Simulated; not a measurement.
# Hg2Se4Sb, PBE: a self-consistent calculation at fixed positions

Program: an electronic-structure code (development build), plane waves with its own PAW datasets. The cell is a known structure type with other elements put in, then strained and with its atoms displaced. It was generated, and needn't be a real material.

## Input

Lengths are in Å, energies in eV and positions fractional. Keys for the starting density, mixing and convergence are left out.

```yaml
crystal:
  lattice:
    - [0.013973, 5.829488, 0.00219]
    - [5.816363, 0.013973, -0.011927]
    - [2.927098, 2.91954, -5.837887]
  atoms:
    - { symbol: Hg, position: [0.498107, 0.501339, 0.995345] }
    - { symbol: Hg, position: [0.254363, 0.745613, 0.500582] }
    - { symbol: Se, position: [0.880759, 0.311594, 0.771605] }
    - { symbol: Se, position: [0.690868, 0.657049, 0.218182] }
    - { symbol: Se, position: [0.350721, 0.902441, 0.781756] }
    - { symbol: Se, position: [0.090367, 0.125908, 0.216164] }
    - { symbol: Sb, position: [0.757232, 0.255132, 0.493808] }
kpoints:
  mp_grid: { grid: [4, 4, 3], shift: [0.0, 0.5, 0.5] }
magnetization:
  spin_polarized: false
scf:
  occupations: { method: gaussian, width: 0.2369 }
  lower_state_search: "off"
hamiltonian:
  pseudopotentials: { kind: paw }
  xc: pbe
basis:
  ecutwfc: 420
```

## Result

- Free energy: -55987.9973 eV per cell, -7998.2853 eV per atom (its zero depends on the PAW datasets)
- Energy extrapolated to zero smearing: -55987.9464 eV per cell
- Valence electrons: 119
- k-points at the start of the run: 24
- Spin: not polarised

Electrons near each atom are the smooth valence density's integral over a sphere (radii in Å: Hg 1.40, Se 1.40, Sb 1.40). The spheres may overlap, only waves up to 11 Å⁻¹ are summed, and the values aren't ionic charges.

| Atom | Electrons |
|---|---|
| Hg 1 | 18.62 |
| Hg 2 | 18.50 |
| Se 3 | 15.00 |
| Se 4 | 15.00 |
| Se 5 | 14.99 |
| Se 6 | 14.99 |
| Sb 7 | 13.21 |

Long-wave Fourier components of the smooth valence density, as its integral over the cell times exp(-iG·r), in electrons:

| h k l | d, Å | Re | Im |
|---|---|---|---|
| 0 0 1 | 5.833 | -1.98 | 0.28 |
| 1 0 0 | 5.216 | -8.10 | -1.23 |
| 0 1 1 | 5.214 | -7.80 | -1.14 |
| 1 0 1 | 5.213 | -8.14 | -0.37 |
| 0 1 0 | 5.197 | -9.42 | 1.74 |
| 1 1 1 | 4.127 | -9.21 | 0.96 |
| 1 -1 0 | 4.107 | -9.49 | 2.73 |
| 1 1 2 | 3.373 | 36.1 | 43.8 |
| 1 1 0 | 3.365 | 36.4 | -44.2 |
| 1 -1 -1 | 3.364 | 38.9 | 42.2 |
| 1 -1 1 | 3.353 | 36.7 | -43.4 |
| 0 1 2 | 3.239 | -18.3 | 7.68 |
| 1 0 -1 | 3.236 | -18.4 | 7.93 |
| 1 0 2 | 3.234 | -17.6 | -10.8 |

This state isn't known to be the ground state.
